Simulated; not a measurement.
# GeMg2Cd4As3K, PBE: a self-consistent calculation at fixed positions

Program: an electronic-structure code (development build), plane waves with its own PAW datasets. The cell is a stack of two films. It was generated, and needn't be a real material.

## Input

Lengths are in Å, energies in eV and positions fractional. Keys for the starting density, mixing and convergence are left out.

```yaml
crystal:
  lattice:
    - [4.366349, -0.015552, -0.032263]
    - [2.169703, 3.807503, 0.020456]
    - [-0.114617, 0.150086, 15.773088]
  atoms:
    - { symbol: Ge, position: [0.869813, 0.16302, 0.109114] }
    - { symbol: Mg, position: [0.264658, 0.514704, 0.195314] }
    - { symbol: Mg, position: [0.612515, 0.770364, 0.07925] }
    - { symbol: Cd, position: [0.325489, 0.514867, 0.758876] }
    - { symbol: Cd, position: [0.393696, 0.446727, 0.338693] }
    - { symbol: Cd, position: [0.68718, 0.773566, 0.46334] }
    - { symbol: Cd, position: [0.003129, 0.169968, 0.610904] }
    - { symbol: As, position: [0.621751, 0.774887, 0.271031] }
    - { symbol: As, position: [0.041379, 0.138255, 0.755434] }
    - { symbol: As, position: [0.421364, 0.511214, 0.540275] }
    - { symbol: K, position: [0.677921, 0.806938, 0.913557] }
kpoints:
  mp_grid: { grid: [5, 5, 2], shift: [0.0, 0.0, 0.0] }
magnetization:
  spin_polarized: false
scf:
  occupations: { method: cold, width: 0.015 }
  lower_state_search: "off"
hamiltonian:
  pseudopotentials: { kind: paw }
  xc: pbe
basis:
  ecutwfc: 420
```

## Result

- Free energy: -57263.6822 eV per cell, -5205.7893 eV per atom (its zero depends on the PAW datasets)
- Energy extrapolated to zero smearing: -57263.6821 eV per cell
- Valence electrons: 168
- k-points at the start of the run: 26
- Spin: not polarised

Electrons near each atom are the smooth valence density's integral over a sphere (radii in Å: Ge 1.40, Mg 1.40, Cd 1.40, As 1.40, K 1.40). The spheres may overlap, only waves up to 11 Å⁻¹ are summed, and the values aren't ionic charges.

| Atom | Electrons |
|---|---|
| Ge 1 | 13.06 |
| Mg 2 | 9.24 |
| Mg 3 | 9.17 |
| Cd 4 | 18.93 |
| Cd 5 | 18.93 |
| Cd 6 | 18.80 |
| Cd 7 | 18.99 |
| As 8 | 14.16 |
| As 9 | 14.48 |
| As 10 | 14.25 |
| K 11 | 7.87 |

Long-wave Fourier components of the smooth valence density, as its integral over the cell times exp(-iG·r), in electrons:

| h k l | d, Å | Re | Im |
|---|---|---|---|
| 0 0 1 | 15.770 | -29.1 | -3.30 |
| 0 0 2 | 7.885 | -17.9 | -13.0 |
| 0 0 3 | 5.257 | -9.03 | -14.9 |
| 0 0 4 | 3.942 | 13.1 | -25.3 |
| 0 1 0 | 3.815 | -21.3 | 6.10 |
| 1 0 0 | 3.801 | -18.6 | 1.03 |
| 1 1 0 | 3.778 | 15.5 | -4.58 |
| 0 1 1 | 3.724 | 36.1 | 8.54 |
| 1 0 -1 | 3.714 | -9.06 | -20.9 |
| 0 1 -1 | 3.692 | -7.21 | -8.15 |
| 1 1 -1 | 3.677 | -16.6 | -17.4 |
| 1 0 1 | 3.676 | 27.7 | 35.7 |
| 1 1 1 | 3.671 | 6.79 | 16.8 |
| 0 1 2 | 3.460 | -9.84 | 0.84 |

This state isn't known to be the ground state.
